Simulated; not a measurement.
# RhLa2In8, LDA: a self-consistent calculation at fixed positions

Program: an electronic-structure code (development build), plane waves with its own PAW datasets. The cell matches entry 4000241 of the Crystallography Open Database, at 1.010 times its volume per atom.

## Input

Lengths are in Å, energies in eV and positions fractional. Keys for the starting density, mixing and convergence are left out.

```yaml
crystal:
  lattice:
    - [4.71358, 0.0, 0.0]
    - [0.0, 4.71358, 0.0]
    - [0.0, 0.0, 12.384938]
  atoms:
    - { symbol: Rh, position: [0.0, 0.0, 0.0] }
    - { symbol: La, position: [0.0, 0.0, 0.30627] }
    - { symbol: La, position: [0.0, 0.0, 0.69373] }
    - { symbol: In, position: [0.5, 0.0, 0.5] }
    - { symbol: In, position: [0.0, 0.5, 0.5] }
    - { symbol: In, position: [0.5, 0.0, 0.11788] }
    - { symbol: In, position: [0.0, 0.5, 0.11788] }
    - { symbol: In, position: [0.5, 0.0, 0.88212] }
    - { symbol: In, position: [0.0, 0.5, 0.88212] }
    - { symbol: In, position: [0.5, 0.5, 0.30368] }
    - { symbol: In, position: [0.5, 0.5, 0.69632] }
kpoints:
  mp_grid: { grid: [4, 4, 2], shift: [0.5, 0.5, 0.5] }
magnetization:
  spin_polarized: false
scf:
  occupations: { method: fermi_dirac, width: 0.0793 }
  lower_state_search: "off"
hamiltonian:
  pseudopotentials: { kind: paw }
  xc: lda
basis:
  ecutwfc: 420
```

## Result

- Free energy: -62093.9260 eV per cell, -5644.9024 eV per atom (its zero depends on the PAW datasets)
- Energy extrapolated to zero smearing: -62093.8843 eV per cell
- Valence electrons: 143
- k-points at the start of the run: 3
- Spin: not polarised

Electrons near each atom are the smooth valence density's integral over a sphere (radii in Å: Rh 1.40, La 1.40, In 1.40). The spheres may overlap, only waves up to 11 Å⁻¹ are summed, and the values aren't ionic charges.

| Atom | Electrons |
|---|---|
| Rh 1 | 16.29 |
| La 2 | 8.27 |
| La 3 | 8.27 |
| In 4 | 11.47 |
| In 5 | 11.47 |
| In 6 | 11.53 |
| In 7 | 11.53 |
| In 8 | 11.53 |
| In 9 | 11.53 |
| In 10 | 11.49 |
| In 11 | 11.49 |

Long-wave Fourier components of the smooth valence density, as its integral over the cell times exp(-iG·r), in electrons:

| h k l | d, Å | Re | Im |
|---|---|---|---|
| 0 0 1 | 12.385 | 13.0 | 0.00 |
| 0 0 2 | 6.192 | 11.3 | 0.00 |
| 0 1 0 | 4.714 | 7.80 | 0.00 |
| 1 0 0 | 4.714 | 7.80 | 0.00 |
| 0 1 1 | 4.405 | 15.6 | 0.00 |
| 0 1 -1 | 4.405 | 15.6 | 0.00 |
| 1 0 1 | 4.405 | 15.6 | 0.00 |
| 1 0 -1 | 4.405 | 15.6 | 0.00 |
| 0 0 3 | 4.128 | -1.84 | 0.00 |
| 0 1 2 | 3.751 | 18.3 | 0.00 |
| 0 1 -2 | 3.751 | 18.3 | 0.00 |
| 1 0 2 | 3.751 | 18.3 | 0.00 |
| 1 0 -2 | 3.751 | 18.3 | 0.00 |
| 1 1 0 | 3.333 | -12.0 | 0.00 |

This state isn't known to be the ground state.
